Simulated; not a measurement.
# La2V2O8, a composed functional: a self-consistent calculation at fixed positions

Program: an electronic-structure code (development build), plane waves with its own PAW datasets. The cell is a known structure type with other elements put in, at an estimated volume. It was generated, and needn't be a real material.

## Input

Lengths are in Å, energies in eV and positions fractional. Keys for the starting density, mixing and convergence are left out.

```yaml
crystal:
  lattice:
    - [4.80633949, 0.0, 0.0]
    - [0.0, 5.56593257, 0.0]
    - [-0.33130523, 0.0, 4.9880504]
  atoms:
    - { symbol: La, position: [0.5, 0.711, 0.25] }
    - { symbol: La, position: [0.5, 0.289, 0.75] }
    - { symbol: V, position: [0.0, 0.159, 0.25] }
    - { symbol: V, position: [0.0, 0.841, 0.75] }
    - { symbol: O, position: [0.214, 0.861, 0.492] }
    - { symbol: O, position: [0.786, 0.861, 0.008] }
    - { symbol: O, position: [0.786, 0.139, 0.508] }
    - { symbol: O, position: [0.214, 0.139, 0.992] }
    - { symbol: O, position: [0.242, 0.407, 0.399] }
    - { symbol: O, position: [0.758, 0.407, 0.101] }
    - { symbol: O, position: [0.758, 0.593, 0.601] }
    - { symbol: O, position: [0.242, 0.593, 0.899] }
kpoints:
  mp_grid: { grid: [4, 3, 4], shift: [0.0, 0.0, 0.0] }
magnetization:
  spin_polarized: false
scf:
  occupations: { method: fermi_dirac }
  lower_state_search: "off"
hamiltonian:
  pseudopotentials: { kind: paw }
  xc: { exchange: pbe, correlation: lda }
basis:
  ecutwfc: 420
```

## Result

- Free energy: -23110.0526 eV per cell, -1925.8377 eV per atom (its zero depends on the PAW datasets)
- Energy extrapolated to zero smearing: -23110.0484 eV per cell
- Valence electrons: 96
- k-points at the start of the run: 20
- Spin: not polarised

Electrons near each atom are the smooth valence density's integral over a sphere (radii in Å: La 1.40, V 1.40, O 0.95). The spheres may overlap, only waves up to 11 Å⁻¹ are summed, and the values aren't ionic charges.

| Atom | Electrons |
|---|---|
| La 1 | 8.94 |
| La 2 | 8.94 |
| V 3 | 13.95 |
| V 4 | 13.95 |
| O 5 | 5.90 |
| O 6 | 5.90 |
| O 7 | 5.90 |
| O 8 | 5.90 |
| O 9 | 5.75 |
| O 10 | 5.75 |
| O 11 | 5.75 |
| O 12 | 5.75 |

Long-wave Fourier components of the smooth valence density, as the integral over the cell of the density times exp(-iG·r), in electrons:

| h k l | d, Å | Re | Im |
|---|---|---|---|
| 0 1 0 | 5.566 | 3.49 | 0.00 |
| 1 0 0 | 4.796 | 12.5 | 0.00 |
| 0 1 1 | 3.715 | -10.6 | 0.00 |
| 0 1 -1 | 3.715 | 10.6 | 0.00 |
| 1 1 0 | 3.633 | 14.5 | 0.00 |
| 1 -1 0 | 3.633 | 14.5 | 0.00 |
| 1 1 -1 | 3.010 | 16.6 | 0.00 |
| 1 -1 -1 | 3.010 | -16.6 | 0.00 |
| 1 1 1 | 2.869 | -26.3 | 0.00 |
| 1 -1 1 | 2.869 | 26.3 | 0.00 |
| 0 2 0 | 2.783 | -9.25 | 0.00 |
| 0 0 2 | 2.494 | 0.50 | 0.00 |
| 0 2 1 | 2.430 | -5.94 | 0.00 |
| 0 2 -1 | 2.430 | 5.94 | 0.00 |

This state isn't known to be the ground state.
